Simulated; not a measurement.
# V4F12K4, a composed functional +U: a self-consistent calculation at fixed positions

Program: an electronic-structure code (development build), plane waves with its own PAW datasets. The cell is a slab in vacuum. It was generated, and needn't be a real material.

## Input

Lengths are in Å, energies in eV and positions fractional. Keys for the starting density, mixing and convergence are left out.

```yaml
crystal:
  lattice:
    - [4.123769, 0.0, 0.0]
    - [0.076482, -4.13707, 0.0]
    - [0.0, 0.0, 28.722774]
  atoms:
    - { symbol: V, position: [0.472093, 0.541391, 0.030915], spin: 2.0 }
    - { symbol: V, position: [0.509293, 0.592839, 0.188942], spin: -2.0 }
    - { symbol: V, position: [0.532161, 0.50647, 0.331467], spin: 2.0 }
    - { symbol: V, position: [0.537389, 0.475508, 0.465734], spin: -2.0 }
    - { symbol: F, position: [0.013322, 0.560949, 0.039141] }
    - { symbol: F, position: [0.992197, 0.523416, 0.180974] }
    - { symbol: F, position: [0.006156, 0.499607, 0.321691] }
    - { symbol: F, position: [0.041126, 0.570879, 0.473916] }
    - { symbol: F, position: [0.47274, 0.509704, 0.108285] }
    - { symbol: F, position: [0.503694, 0.485969, 0.254322] }
    - { symbol: F, position: [0.525698, 0.483696, 0.397235] }
    - { symbol: F, position: [0.55259, 0.505107, 0.541775] }
    - { symbol: F, position: [0.491148, 0.969939, 0.031338] }
    - { symbol: F, position: [0.520334, 0.03267, 0.179887] }
    - { symbol: F, position: [0.507843, 0.99778, 0.33161] }
    - { symbol: F, position: [0.541763, 0.013569, 0.472649] }
    - { symbol: K, position: [0.974863, 0.96476, 0.107607] }
    - { symbol: K, position: [0.975265, 0.992761, 0.255532] }
    - { symbol: K, position: [0.00069, 0.050159, 0.401077] }
    - { symbol: K, position: [0.004455, 0.037946, 0.541031] }
kpoints:
  mp_grid: { grid: [5, 4, 1], shift: [0.0, 0.5, 0.0] }
magnetization:
  spin_polarized: true
scf:
  occupations: { method: cold, width: 0.0854 }
hamiltonian:
  pseudopotentials: { kind: paw }
  xc:
    exchange: { pbe: { weight: 1.0, kappa: 1.295, mu: 0.2048 } }
    correlation: lyp
  hubbard:
    sites: [{ species: V, l: d, u_eff: 1.4 }]
    projectors: all-electron-ortho-atomic
basis:
  ecutwfc: 420
```

## Result

- Free energy: -27529.0535 eV per cell, -1376.4527 eV per atom (its zero depends on the PAW datasets)
- Energy extrapolated to zero smearing: -27529.0539 eV per cell
- Valence electrons: 172
- k-points at the start of the run: 10
- Spin: collinear
- Total spin moment of the cell: about 0.0 μB

Electrons near each atom are the smooth valence density's integral over a sphere (radii in Å: V 1.40, F 0.96, K 1.40). The spheres may overlap, only waves up to 11 Å⁻¹ are summed, and the values aren't ionic charges. The spin moments are the program's own, from other spheres that don't overlap.

| Atom | Electrons | Spin moment, μB |
|---|---|---|
| V 1 | 12.51 | 1.90 |
| V 2 | 12.59 | -2.00 |
| V 3 | 12.51 | 2.06 |
| V 4 | 12.41 | -2.09 |
| F 5 | 6.75 | 0.04 |
| F 6 | 6.74 | -0.03 |
| F 7 | 6.75 | 0.03 |
| F 8 | 6.73 | -0.02 |
| F 9 | 6.70 | 0.00 |
| F 10 | 6.76 | -0.02 |
| F 11 | 6.81 | 0.00 |
| F 12 | 6.68 | -0.01 |
| F 13 | 6.78 | 0.04 |
| F 14 | 6.78 | -0.05 |
| F 15 | 6.75 | 0.03 |
| F 16 | 6.76 | -0.04 |
| K 17 | 7.84 | 0.00 |
| K 18 | 7.84 | -0.01 |
| K 19 | 7.85 | 0.00 |
| K 20 | 7.82 | 0.00 |

Long-wave Fourier components of the smooth valence density, as its integral over the cell times exp(-iG·r), in electrons:

| h k l | d, Å | Re | Im |
|---|---|---|---|
| 0 0 1 | 28.723 | -18.4 | -90.1 |
| 0 0 2 | 14.361 | 22.4 | -5.38 |
| 0 0 3 | 9.574 | -10.9 | -20.7 |
| 0 0 4 | 7.181 | 19.9 | -11.6 |
| 0 0 5 | 5.745 | -1.23 | -6.58 |
| 0 0 6 | 4.787 | 26.7 | -19.8 |
| 0 1 0 | 4.137 | -37.1 | 9.87 |
| 1 0 0 | 4.123 | -38.3 | 7.44 |
| 0 0 7 | 4.103 | -5.77 | -36.4 |
| 0 1 1 | 4.095 | 7.80 | 32.3 |
| 0 1 -1 | 4.095 | -4.46 | -9.07 |
| 1 0 1 | 4.081 | 5.27 | 13.3 |
| 1 0 -1 | 4.081 | -3.68 | -28.9 |
| 0 1 2 | 3.975 | 4.38 | -1.03 |

This state isn't known to be the ground state.
